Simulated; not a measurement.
# Ba3P3Na2, PBEsol: a self-consistent calculation at fixed positions

Program: an electronic-structure code (development build), plane waves with its own PAW datasets. The cell is a crystal's, with a point defect. It was generated, and needn't be a real material.

## Input

Lengths are in Å, energies in eV and positions fractional. Keys for the starting density, mixing and convergence are left out.

```yaml
crystal:
  lattice:
    - [3.960169, 6.72477, 0.035242]
    - [-3.800323, 6.632483, -0.035833]
    - [0.041857, -0.000201, 4.463293]
  atoms:
    - { symbol: Ba, position: [0.593041, 0.40821, 0.419975] }
    - { symbol: Ba, position: [0.4017, 0.018749, 0.48608] }
    - { symbol: Ba, position: [0.000324, 0.612985, 0.488741] }
    - { symbol: P, position: [0.323314, 0.295342, 0.972026] }
    - { symbol: P, position: [0.643326, 0.687434, 0.074881] }
    - { symbol: Na, position: [0.778491, 0.996055, 0.046524] }
    - { symbol: Na, position: [0.006534, 0.219216, 0.00718] }
    - { symbol: P, position: [0.980079, 0.988082, 0.486082] }
kpoints:
  mp_grid: { grid: [3, 3, 4], shift: [0.0, 0.0, 0.5] }
magnetization:
  spin_polarized: false
scf:
  occupations: { method: fermi_dirac }
  lower_state_search: "off"
hamiltonian:
  pseudopotentials: { kind: paw }
  xc: pbesol
basis:
  ecutwfc: 420
```

## Result

- Free energy: -22764.0449 eV per cell, -2845.5056 eV per atom (its zero depends on the PAW datasets)
- Energy extrapolated to zero smearing: -22763.9407 eV per cell
- Valence electrons: 63
- k-points at the start of the run: 18
- Spin: not polarised

Electrons near each atom are the smooth valence density's integral over a sphere (radii in Å: Ba 1.40, P 1.39, Na 1.40). The spheres may overlap, only waves up to 11 Å⁻¹ are summed, and the values aren't ionic charges.

| Atom | Electrons |
|---|---|
| Ba 1 | 7.43 |
| Ba 2 | 7.47 |
| Ba 3 | 7.44 |
| P 4 | 4.41 |
| P 5 | 4.38 |
| Na 6 | 8.48 |
| Na 7 | 8.37 |
| P 8 | 4.43 |

Long-wave Fourier components of the smooth valence density, as its integral over the cell times exp(-iG·r), in electrons:

| h k l | d, Å | Re | Im |
|---|---|---|---|
| 1 0 0 | 6.779 | 4.36 | 7.59 |
| 1 1 0 | 6.677 | -3.42 | 1.29 |
| 0 1 0 | 6.640 | 6.66 | -7.77 |
| 0 0 1 | 4.463 | 1.02 | -7.53 |
| 2 1 0 | 3.901 | -3.47 | 8.30 |
| 1 -1 0 | 3.879 | 6.18 | 3.41 |
| 1 2 0 | 3.822 | -5.83 | -2.66 |
| 1 0 1 | 3.755 | 10.1 | 7.58 |
| 0 1 -1 | 3.732 | 5.94 | -7.39 |
| 1 1 -1 | 3.711 | -0.38 | 0.04 |
| 1 1 1 | 3.710 | 0.30 | -3.97 |
| 1 0 -1 | 3.700 | 1.08 | 4.46 |
| 0 1 1 | 3.677 | 6.57 | -7.88 |
| 2 0 0 | 3.389 | 7.95 | 2.20 |

This state isn't known to be the ground state.
